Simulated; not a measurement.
# Ge8Mg2Li2, a composed functional: a self-consistent calculation at fixed positions

Program: an electronic-structure code (development build), plane waves with its own PAW datasets. The cell is a known structure type with other elements put in, then strained and with its atoms displaced. It was generated, and needn't be a real material.

## Input

Lengths are in Å, energies in eV and positions fractional. Keys for the starting density, mixing and convergence are left out.

```yaml
crystal:
  lattice:
    - [0.012612, 5.954957, 0.022636]
    - [5.984738, 0.012612, -0.008477]
    - [3.00582, 2.964706, -5.02689]
  atoms:
    - { symbol: Ge, position: [0.715948, 0.527771, 0.283376] }
    - { symbol: Ge, position: [0.542039, 0.048887, 0.24774] }
    - { symbol: Ge, position: [0.018445, 0.182383, 0.280978] }
    - { symbol: Ge, position: [0.203544, 0.677011, 0.286347] }
    - { symbol: Ge, position: [0.793496, 0.305754, 0.726796] }
    - { symbol: Ge, position: [0.984045, 0.815157, 0.723882] }
    - { symbol: Ge, position: [0.488776, 0.981001, 0.716139] }
    - { symbol: Ge, position: [0.299883, 0.463239, 0.727018] }
    - { symbol: Mg, position: [0.254286, 0.270053, 0.475375] }
    - { symbol: Mg, position: [0.761597, 0.76143, 0.480731] }
    - { symbol: Li, position: [0.0061, 0.006237, 0.013551] }
    - { symbol: Li, position: [0.493451, 0.509566, 0.012857] }
kpoints:
  mp_grid: { grid: [4, 4, 4], shift: [0.5, 0.0, 0.5] }
magnetization:
  spin_polarized: false
scf:
  occupations: { method: fermi_dirac }
  lower_state_search: "off"
hamiltonian:
  pseudopotentials: { kind: paw }
  xc: { exchange: rpbe, correlation: lda }
basis:
  ecutwfc: 420
```

## Result

- Free energy: -38976.2497 eV per cell, -3248.0208 eV per atom (its zero depends on the PAW datasets)
- Energy extrapolated to zero smearing: -38976.1820 eV per cell
- Valence electrons: 138
- k-points at the start of the run: 32
- Spin: not polarised

Electrons near each atom are the smooth valence density's integral over a sphere (radii in Å: Ge 1.40, Mg 1.40, Li 1.40). The spheres may overlap, only waves up to 11 Å⁻¹ are summed, and the values aren't ionic charges.

| Atom | Electrons |
|---|---|
| Ge 1 | 13.13 |
| Ge 2 | 13.10 |
| Ge 3 | 13.21 |
| Ge 4 | 13.20 |
| Ge 5 | 13.18 |
| Ge 6 | 13.08 |
| Ge 7 | 13.07 |
| Ge 8 | 13.08 |
| Mg 9 | 9.94 |
| Mg 10 | 9.92 |
| Li 11 | 3.39 |
| Li 12 | 3.35 |

Long-wave Fourier components of the smooth valence density, as its integral over the cell times exp(-iG·r), in electrons:

| h k l | d, Å | Re | Im |
|---|---|---|---|
| 0 1 1 | 5.151 | 1.84 | 0.34 |
| 1 0 0 | 5.143 | 1.16 | 2.26 |
| 0 1 0 | 5.138 | -0.33 | -3.22 |
| 1 0 1 | 5.108 | -1.24 | -1.21 |
| 0 0 1 | 5.034 | -27.5 | -2.70 |
| 1 1 1 | 4.230 | -2.79 | 0.22 |
| 1 -1 0 | 4.212 | -2.73 | 1.16 |
| 1 1 0 | 3.244 | -6.11 | 6.54 |
| 1 -1 -1 | 3.242 | -9.46 | 0.78 |
| 1 1 2 | 3.233 | -6.31 | -2.31 |
| 1 -1 1 | 3.219 | -7.18 | -1.64 |
| 0 2 1 | 2.992 | -25.5 | -1.86 |
| 2 0 1 | 2.977 | -11.3 | 2.15 |
| 1 0 -1 | 2.933 | -2.97 | 1.33 |

This state isn't known to be the ground state.
